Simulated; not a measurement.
# Mg2Na2Sb2, PBE: a self-consistent calculation at fixed positions

Program: an electronic-structure code (development build), plane waves with its own PAW datasets. The cell is strained, with displaced atoms. It was generated, and needn't be a real material.

## Input

Lengths are in Å, energies in eV and positions fractional. Keys for the starting density, mixing and convergence are left out.

```yaml
crystal:
  lattice:
    - [4.5352, 0.021756, -0.010078]
    - [0.021756, 4.559457, -0.034164]
    - [-0.016548, -0.056096, 7.504748]
  atoms:
    - { symbol: Mg, position: [0.985238, 0.008046, 0.999867] }
    - { symbol: Mg, position: [0.495946, 0.488603, 0.997151] }
    - { symbol: Na, position: [0.500384, 0.008757, 0.624978] }
    - { symbol: Na, position: [0.998133, 0.48104, 0.342423] }
    - { symbol: Sb, position: [0.489318, 0.945629, 0.219032] }
    - { symbol: Sb, position: [0.977567, 0.502697, 0.788555] }
kpoints:
  mp_grid: { grid: [4, 4, 3], shift: [0.0, 0.5, 0.5] }
magnetization:
  spin_polarized: false
scf:
  occupations: { method: fermi_dirac }
  lower_state_search: "off"
hamiltonian:
  pseudopotentials: { kind: paw }
  xc: pbe
basis:
  ecutwfc: 420
```

## Result

- Free energy: -19792.1528 eV per cell, -3298.6921 eV per atom (its zero depends on the PAW datasets)
- Energy extrapolated to zero smearing: -19792.1526 eV per cell
- Valence electrons: 68
- k-points at the start of the run: 24
- Spin: not polarised

Electrons near each atom are the smooth valence density's integral over a sphere (radii in Å: Mg 1.40, Na 1.40, Sb 1.40). The spheres may overlap, only waves up to 11 Å⁻¹ are summed, and the values aren't ionic charges.

| Atom | Electrons |
|---|---|
| Mg 1 | 9.04 |
| Mg 2 | 9.08 |
| Na 3 | 8.22 |
| Na 4 | 8.22 |
| Sb 5 | 13.30 |
| Sb 6 | 13.31 |

Long-wave Fourier components of the smooth valence density, as the integral over the cell of the density times exp(-iG·r), in electrons:

| h k l | d, Å | Re | Im |
|---|---|---|---|
| 0 0 1 | 7.504 | 13.9 | -1.06 |
| 0 1 0 | 4.559 | -0.63 | 1.81 |
| 1 0 0 | 4.535 | -0.12 | 1.54 |
| 0 1 -1 | 3.922 | -4.79 | 10.1 |
| 1 0 -1 | 3.889 | 3.75 | -8.94 |
| 1 0 1 | 3.874 | -0.52 | 10.3 |
| 0 1 1 | 3.871 | 1.16 | -8.86 |
| 0 0 2 | 3.752 | -6.48 | 0.61 |
| 1 1 0 | 3.231 | -17.1 | -4.43 |
| 1 -1 0 | 3.200 | -17.4 | 2.15 |
| 1 1 -1 | 2.982 | 22.1 | -0.16 |
| 1 1 1 | 2.953 | 15.3 | 0.63 |
| 1 -1 1 | 2.951 | 23.0 | 1.50 |
| 1 -1 -1 | 2.936 | 14.0 | -0.16 |

This state isn't known to be the ground state.
